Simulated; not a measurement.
# Se6Al4, PBE with spin-orbit coupling: a self-consistent calculation at fixed positions

Program: an electronic-structure code (development build), plane waves with its own PAW datasets. The cell is strained, with displaced atoms. It was generated, and needn't be a real material.

## Input

Lengths are in Å, energies in eV and positions fractional. Keys for the starting density, mixing and convergence are left out.

```yaml
crystal:
  lattice:
    - [-0.008466, 6.502205, 0.069427]
    - [5.905545, -3.258449, -0.067395]
    - [3.855791, -0.069416, -6.267013]
  atoms:
    - { symbol: Se, position: [0.744343, 0.341433, 0.994809] }
    - { symbol: Se, position: [0.607694, 0.349404, 0.495932] }
    - { symbol: Se, position: [0.074374, 0.977593, 0.015467] }
    - { symbol: Se, position: [0.910413, 0.991714, 0.497861] }
    - { symbol: Se, position: [0.404665, 0.656956, 0.015231] }
    - { symbol: Se, position: [0.275643, 0.682063, 0.478353] }
    - { symbol: Al, position: [0.486439, 0.097896, 0.879565] }
    - { symbol: Al, position: [0.63697, 0.105329, 0.35931] }
    - { symbol: Al, position: [0.120393, 0.402971, 0.888315] }
    - { symbol: Al, position: [0.313668, 0.408742, 0.361595] }
kpoints:
  mp_grid: { grid: [4, 4, 3], shift: [0.0, 0.5, 0.5] }
magnetization:
  noncollinear: true
  spin_orbit: true
scf:
  occupations: { method: fermi_dirac, width: 0.0332 }
hamiltonian:
  pseudopotentials: { kind: paw_fr }
  xc: pbe
basis:
  ecutwfc: 420
```

## Result

- Free energy: -34972.1072 eV per cell, -3497.2107 eV per atom (its zero depends on the PAW datasets)
- Energy extrapolated to zero smearing: -34972.1072 eV per cell
- Valence electrons: 108
- k-points at the start of the run: 24
- Spin: spinor wavefunctions, with every site's spin moment under 0.01 μB

Electrons near each atom are the smooth valence density's integral over a sphere (radii in Å: Se 1.40, Al 1.40). The spheres may overlap, only waves up to 11 Å⁻¹ are summed, and the values aren't ionic charges.

| Atom | Electrons |
|---|---|
| Se 1 | 15.39 |
| Se 2 | 15.29 |
| Se 3 | 15.04 |
| Se 4 | 15.11 |
| Se 5 | 15.35 |
| Se 6 | 15.15 |
| Al 7 | 2.40 |
| Al 8 | 2.48 |
| Al 9 | 2.21 |
| Al 10 | 2.53 |

Long-wave Fourier components of the smooth valence density, as its integral over the cell times exp(-iG·r), in electrons:

| h k l | d, Å | Re | Im |
|---|---|---|---|
| 0 0 1 | 6.245 | 0.30 | -5.27 |
| 0 1 1 | 5.617 | 1.41 | -0.34 |
| 1 0 0 | 5.476 | -2.86 | 0.56 |
| 1 -1 0 | 5.431 | -1.96 | 0.54 |
| 0 1 0 | 5.009 | -1.22 | 0.43 |
| 1 -1 -1 | 4.903 | -3.23 | -2.26 |
| 1 0 1 | 4.815 | -0.35 | -2.32 |
| 0 1 2 | 3.656 | 1.09 | 0.02 |
| 1 0 -1 | 3.655 | 4.53 | -3.53 |
| 1 -1 1 | 3.592 | 1.15 | -2.86 |
| 1 -2 -1 | 3.370 | -0.88 | -34.8 |
| 1 1 1 | 3.362 | -0.24 | -32.2 |
| 2 -1 0 | 3.251 | 41.1 | -1.80 |
| 0 1 -1 | 3.173 | -3.72 | -0.25 |

This state isn't known to be the ground state.
